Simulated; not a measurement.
# Eu4Ga4, PBE: a self-consistent calculation at fixed positions

Program: an electronic-structure code (development build), plane waves with its own PAW datasets. The cell matches entry 8103654 of the Crystallography Open Database, at 1.031 times its volume per atom.

## Input

Lengths are in Å, energies in eV and positions fractional. Keys for the starting density, mixing and convergence are left out.

```yaml
crystal:
  lattice:
    - [5.93787649, 0.0, 0.0]
    - [0.60819291, 6.32793982, 0.0]
    - [1.26628903, 2.36686707, 6.04335007]
  atoms:
    - { symbol: Eu, position: [0.236, 0.1484, 0.0772] }
    - { symbol: Eu, position: [0.764, 0.8516, 0.9228] }
    - { symbol: Eu, position: [0.6738, 0.3014, 0.3494] }
    - { symbol: Eu, position: [0.3262, 0.6986, 0.6506] }
    - { symbol: Ga, position: [0.1354, 0.244, 0.5683] }
    - { symbol: Ga, position: [0.8646, 0.756, 0.4317] }
    - { symbol: Ga, position: [0.2098, 0.6086, 0.1951] }
    - { symbol: Ga, position: [0.7902, 0.3914, 0.8049] }
kpoints:
  mp_grid: { grid: [3, 3, 3], shift: [0.0, 0.5, 0.5] }
magnetization:
  spin_polarized: true
scf:
  occupations: { method: fermi_dirac }
hamiltonian:
  pseudopotentials: { kind: paw }
  xc: pbe
basis:
  ecutwfc: 420
```

## Result

- Free energy: -50202.0154 eV per cell, -6275.2519 eV per atom (its zero depends on the PAW datasets)
- Energy extrapolated to zero smearing: -50201.8444 eV per cell
- Valence electrons: 120
- k-points at the start of the run: 14
- Spin: collinear
- Total spin moment of the cell: about 28.0 μB

Electrons near each atom are the smooth valence density's integral over a sphere (radii in Å: Eu 1.40, Ga 1.40). The spheres may overlap, only waves up to 11 Å⁻¹ are summed, and the values aren't ionic charges. The spin moments are the program's own, from other spheres that don't overlap.

| Atom | Electrons | Spin moment, μB |
|---|---|---|
| Eu 1 | 14.77 | 6.80 |
| Eu 2 | 14.77 | 6.80 |
| Eu 3 | 14.75 | 6.78 |
| Eu 4 | 14.75 | 6.78 |
| Ga 5 | 11.94 | -0.01 |
| Ga 6 | 11.94 | -0.01 |
| Ga 7 | 11.97 | -0.03 |
| Ga 8 | 11.97 | -0.03 |

Long-wave Fourier components of the smooth valence density, as its integral over the cell times exp(-iG·r), in electrons:

| h k l | d, Å | Re | Im |
|---|---|---|---|
| 0 0 1 | 6.043 | -4.80 | 0.00 |
| 0 1 0 | 5.892 | -9.36 | 0.00 |
| 1 0 0 | 5.826 | 10.6 | 0.00 |
| 0 1 1 | 5.292 | 4.44 | 0.00 |
| 1 0 1 | 4.600 | -8.87 | 0.00 |
| 1 1 1 | 4.301 | 6.23 | 0.00 |
| 1 1 0 | 4.198 | -0.58 | 0.00 |
| 1 -1 0 | 4.089 | 3.23 | 0.00 |
| 1 0 -1 | 3.880 | 3.91 | 0.00 |
| 1 -1 -1 | 3.621 | 18.8 | 0.00 |
| 0 1 -1 | 3.612 | 15.2 | 0.00 |
| 0 1 2 | 3.205 | 18.8 | 0.00 |
| 1 -1 1 | 3.193 | -6.00 | 0.00 |
| 0 2 1 | 3.137 | 6.82 | 0.00 |

This state isn't known to be the ground state.
